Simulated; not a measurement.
# Mg3NF3, a composed functional: a self-consistent calculation at fixed positions

Program: an electronic-structure code (development build), plane waves with its own PAW datasets. The cell is disordered. It was generated, and needn't be a real material.

## Input

Lengths are in Å, energies in eV and positions fractional. Keys for the starting density, mixing and convergence are left out.

```yaml
crystal:
  lattice:
    - [3.894308, -0.19809, -0.503869]
    - [-0.289658, 4.309093, 0.553666]
    - [-0.761894, -0.018371, 4.786037]
  atoms:
    - { symbol: Mg, position: [0.314323, 0.485042, 0.04005] }
    - { symbol: Mg, position: [0.617857, 0.051804, 0.877033] }
    - { symbol: Mg, position: [0.969133, 0.001779, 0.485096] }
    - { symbol: "N", position: [0.414685, 0.754028, 0.434405] }
    - { symbol: F, position: [0.853435, 0.403694, 0.183824] }
    - { symbol: F, position: [0.123351, 0.895074, 0.117347] }
    - { symbol: F, position: [0.83189, 0.542552, 0.692247] }
kpoints:
  mp_grid: { grid: [5, 4, 4], shift: [0.5, 0.0, 0.5] }
magnetization:
  spin_polarized: false
scf:
  occupations: { method: fermi_dirac }
  lower_state_search: "off"
hamiltonian:
  pseudopotentials: { kind: paw }
  xc: { exchange: r2scan, correlation: pbe }
basis:
  ecutwfc: 500
```

## Result

- Free energy: -8592.4751 eV per cell, -1227.4964 eV per atom (its zero depends on the PAW datasets)
- Energy extrapolated to zero smearing: -8592.4678 eV per cell
- Valence electrons: 56
- k-points at the start of the run: 40
- Spin: not polarised

Electrons near each atom are the smooth valence density's integral over a sphere (radii in Å: Mg 1.40, N 1.02, F 0.96). The spheres may overlap, only waves up to 11 Å⁻¹ are summed, and the values aren't ionic charges.

| Atom | Electrons |
|---|---|
| Mg 1 | 9.19 |
| Mg 2 | 9.10 |
| Mg 3 | 9.21 |
| N 4 | 4.62 |
| F 5 | 6.81 |
| F 6 | 6.80 |
| F 7 | 6.76 |

Long-wave Fourier components of the smooth valence density, as its integral over the cell times exp(-iG·r), in electrons:

| h k l | d, Å | Re | Im |
|---|---|---|---|
| 0 0 1 | 4.626 | 6.56 | -2.70 |
| 0 1 0 | 4.294 | 1.52 | 2.58 |
| 1 0 0 | 3.753 | 6.33 | 3.30 |
| 1 0 -1 | 3.396 | 1.19 | 0.11 |
| 0 1 1 | 3.317 | -5.11 | -2.80 |
| 0 1 -1 | 3.001 | -6.83 | -6.90 |
| 1 -1 0 | 2.977 | -3.79 | 0.87 |
| 1 -1 -1 | 2.905 | -8.33 | 3.32 |
| 1 1 0 | 2.696 | 7.96 | 1.45 |
| 1 0 1 | 2.593 | -14.6 | -10.2 |
| 1 1 -1 | 2.474 | 1.64 | 20.0 |
| 0 0 2 | 2.313 | 7.42 | -4.70 |
| 1 0 -2 | 2.260 | 3.31 | 0.29 |
| 1 -1 1 | 2.232 | -6.10 | -0.88 |

This state isn't known to be the ground state.
